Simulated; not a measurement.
# SrS, LC-ωPBE: a self-consistent calculation at fixed positions

Program: an electronic-structure code (development build), plane waves with its own PAW datasets. The cell is a known structure type with other elements put in, at an estimated volume. It was generated, and needn't be a real material.

## Input

Lengths are in Å, energies in eV and positions fractional. Keys for the starting density, mixing and convergence are left out.

```yaml
crystal:
  lattice:
    - [0.0, 3.012797, 3.012797]
    - [3.012797, 0.0, 3.012797]
    - [3.012797, 3.012797, 0.0]
  atoms:
    - { symbol: Sr, position: [0.0, 0.0, 0.0] }
    - { symbol: S, position: [0.5, 0.5, 0.5] }
kpoints:
  mp_grid: { grid: [3, 3, 3], shift: [0, 0, 0] }
magnetization:
  spin_polarized: false
scf:
  occupations: { method: fermi_dirac }
hamiltonian:
  pseudopotentials: { kind: paw }
  xc: lc_wpbe
basis:
  ecutwfc: 420
```

## Result

The hybrid ran on the mesh above. Its free energy and density were then corrected to a 5×5×5 mesh, by adding the change that a PBE run showed between the two meshes.

- Free energy: -4452.9947 eV per cell, -2226.4974 eV per atom (its zero depends on the PAW datasets)
- Valence electrons: 16
- k-points at the start of the run: 4
- Spin: not polarised

Electrons near each atom are the smooth valence density's integral over a sphere (radii in Å: Sr 1.40, S 1.32). The spheres may overlap, only waves up to 11 Å⁻¹ are summed, and the values aren't ionic charges.

| Atom | Electrons |
|---|---|
| Sr 1 | 7.99 |
| S 2 | 5.41 |

Long-wave Fourier components of the smooth valence density, as its integral over the cell times exp(-iG·r), in electrons:

| h k l | d, Å | Re | Im |
|---|---|---|---|
| 0 1 0 | 3.479 | 1.98 | 0.00 |
| 1 0 0 | 3.479 | 1.98 | 0.00 |
| 1 1 1 | 3.479 | 1.98 | 0.00 |
| 0 0 1 | 3.479 | 1.98 | 0.00 |
| 0 1 1 | 3.013 | 7.41 | 0.00 |
| 1 0 1 | 3.013 | 7.41 | 0.00 |
| 1 1 0 | 3.013 | 7.41 | 0.00 |
| 1 2 1 | 2.130 | 3.69 | 0.00 |
| 2 1 1 | 2.130 | 3.69 | 0.00 |
| 0 1 -1 | 2.130 | 3.69 | 0.00 |
| 1 0 -1 | 2.130 | 3.69 | 0.00 |
| 1 1 2 | 2.130 | 3.69 | 0.00 |
| 1 -1 0 | 2.130 | 3.69 | 0.00 |
| 0 1 2 | 1.817 | 1.42 | 0.00 |

This state isn't known to be the ground state.
